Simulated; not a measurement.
# Ru2Cu4O5S, PBE: a self-consistent calculation at fixed positions

Program: an electronic-structure code (development build), plane waves with its own PAW datasets. The cell is a crystal's, with a point defect. It was generated, and needn't be a real material.

## Input

Lengths are in Å, energies in eV and positions fractional. Keys for the starting density, mixing and convergence are left out.

```yaml
crystal:
  lattice:
    - [4.122007, -0.018907, -0.02576]
    - [-0.044195, 9.510278, 0.035849]
    - [-0.020543, 0.012231, 3.301094]
  atoms:
    - { symbol: Ru, position: [0.235606, 0.242967, 0.395187] }
    - { symbol: Ru, position: [0.714145, 0.74754, 0.696272] }
    - { symbol: Cu, position: [0.758351, 0.086015, 0.800961] }
    - { symbol: Cu, position: [0.745894, 0.411213, 0.79723] }
    - { symbol: Cu, position: [0.252602, 0.910191, 0.166603] }
    - { symbol: Cu, position: [0.25318, 0.589554, 0.154694] }
    - { symbol: O, position: [0.771907, 0.259968, 0.511176] }
    - { symbol: O, position: [0.240682, 0.751296, 0.575713] }
    - { symbol: O, position: [0.238603, 0.100111, 0.869673] }
    - { symbol: O, position: [0.251721, 0.402673, 0.822793] }
    - { symbol: O, position: [0.748472, 0.885686, 0.10587] }
    - { symbol: S, position: [0.747319, 0.583722, 0.130123] }
kpoints:
  mp_grid: { grid: [5, 2, 5], shift: [0.0, 0.0, 0.5] }
magnetization:
  spin_polarized: false
scf:
  occupations: { method: fermi_dirac }
  lower_state_search: "off"
hamiltonian:
  pseudopotentials: { kind: paw }
  xc: pbe
basis:
  ecutwfc: 420
```

## Result

- Free energy: -41986.1815 eV per cell, -3498.8485 eV per atom (its zero depends on the PAW datasets)
- Energy extrapolated to zero smearing: -41986.0067 eV per cell
- Valence electrons: 144
- k-points at the start of the run: 26
- Spin: not polarised

Electrons near each atom are the smooth valence density's integral over a sphere (radii in Å: Ru 1.40, Cu 1.40, O 0.95, S 1.32). The spheres may overlap, only waves up to 11 Å⁻¹ are summed, and the values aren't ionic charges.

| Atom | Electrons |
|---|---|
| Ru 1 | 15.21 |
| Ru 2 | 15.77 |
| Cu 3 | 18.78 |
| Cu 4 | 19.70 |
| Cu 5 | 18.67 |
| Cu 6 | 19.20 |
| O 7 | 5.80 |
| O 8 | 5.66 |
| O 9 | 5.65 |
| O 10 | 5.63 |
| O 11 | 5.70 |
| S 12 | 6.45 |

Long-wave Fourier components of the smooth valence density, as its integral over the cell times exp(-iG·r), in electrons:

| h k l | d, Å | Re | Im |
|---|---|---|---|
| 0 1 0 | 9.510 | -0.19 | 0.30 |
| 0 2 0 | 4.755 | -0.04 | 0.93 |
| 1 0 0 | 4.122 | -0.55 | -1.56 |
| 1 -1 0 | 3.794 | -8.50 | 4.54 |
| 1 1 0 | 3.769 | 11.6 | -4.90 |
| 0 0 1 | 3.301 | 15.9 | 11.6 |
| 0 3 0 | 3.170 | -2.10 | -2.31 |
| 1 -2 0 | 3.129 | 3.74 | 1.27 |
| 0 1 1 | 3.126 | 19.3 | 7.24 |
| 0 1 -1 | 3.111 | -16.6 | 11.0 |
| 1 2 0 | 3.100 | -2.80 | -1.25 |
| 0 2 1 | 2.721 | 30.8 | -1.98 |
| 0 2 -1 | 2.702 | 29.6 | 2.12 |
| 1 0 -1 | 2.592 | 48.7 | -1.46 |

This state isn't known to be the ground state.
